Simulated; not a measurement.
# Pd3Tl3Y2, r2SCAN: a self-consistent calculation at fixed positions

Program: an electronic-structure code (development build), plane waves with its own PAW datasets. The cell is a crystal's, with a point defect. It was generated, and needn't be a real material.

## Input

Lengths are in Å, energies in eV and positions fractional. Keys for the starting density, mixing and convergence are left out.

```yaml
crystal:
  lattice:
    - [4.101397, 7.091487, 0.135371]
    - [-3.842603, 6.942073, 0.141296]
    - [-0.002868, 0.077331, 3.797879]
  atoms:
    - { symbol: Pd, position: [0.999849, 0.998293, 0.483964] }
    - { symbol: Tl, position: [0.236767, 0.762354, 0.99782] }
    - { symbol: Tl, position: [0.722095, 0.016216, 0.986544] }
    - { symbol: Tl, position: [0.965756, 0.296629, 0.988115] }
    - { symbol: Pd, position: [0.345654, 0.339474, 0.965362] }
    - { symbol: Pd, position: [0.707824, 0.622606, 0.931901] }
    - { symbol: "Y", position: [0.413957, 0.006292, 0.541742] }
    - { symbol: "Y", position: [0.040626, 0.566054, 0.502242] }
kpoints:
  mp_grid: { grid: [3, 3, 5], shift: [0.5, 0.0, 0.0] }
magnetization:
  spin_polarized: false
scf:
  occupations: { method: fermi_dirac, width: 0.0555 }
  lower_state_search: "off"
hamiltonian:
  pseudopotentials: { kind: paw }
  xc: r2scan
basis:
  ecutwfc: 500
```

## Result

- Free energy: -63054.3667 eV per cell, -7881.7958 eV per atom (its zero depends on the PAW datasets)
- Energy extrapolated to zero smearing: -63054.3477 eV per cell
- Valence electrons: 115
- k-points at the start of the run: 23
- Spin: not polarised

Electrons near each atom are the smooth valence density's integral over a sphere (radii in Å: Pd 1.40, Tl 1.40, Y 1.40). The spheres may overlap, only waves up to 11 Å⁻¹ are summed, and the values aren't ionic charges.

| Atom | Electrons |
|---|---|
| Pd 1 | 17.32 |
| Tl 2 | 11.38 |
| Tl 3 | 11.34 |
| Tl 4 | 11.50 |
| Pd 5 | 17.27 |
| Pd 6 | 17.34 |
| Y 7 | 8.71 |
| Y 8 | 8.79 |

Long-wave Fourier components of the smooth valence density, as its integral over the cell times exp(-iG·r), in electrons:

| h k l | d, Å | Re | Im |
|---|---|---|---|
| 1 0 0 | 7.022 | 13.9 | -2.43 |
| 1 1 0 | 7.009 | -3.68 | 2.28 |
| 0 1 0 | 6.801 | 5.42 | 0.34 |
| 2 1 0 | 4.094 | 34.4 | -14.6 |
| 1 -1 0 | 3.970 | 12.1 | 2.18 |
| 1 2 0 | 3.963 | 30.9 | 14.2 |
| 0 0 1 | 3.796 | 25.0 | 10.5 |
| 2 0 0 | 3.511 | -3.07 | 7.15 |
| 2 2 0 | 3.504 | -5.80 | 1.18 |
| 0 2 0 | 3.400 | 10.9 | -1.83 |
| 1 1 1 | 3.395 | -4.57 | -6.18 |
| 1 0 1 | 3.364 | -19.3 | 1.77 |
| 0 1 1 | 3.345 | -22.4 | -9.71 |
| 1 0 -1 | 3.314 | -13.8 | 11.5 |

This state isn't known to be the ground state.
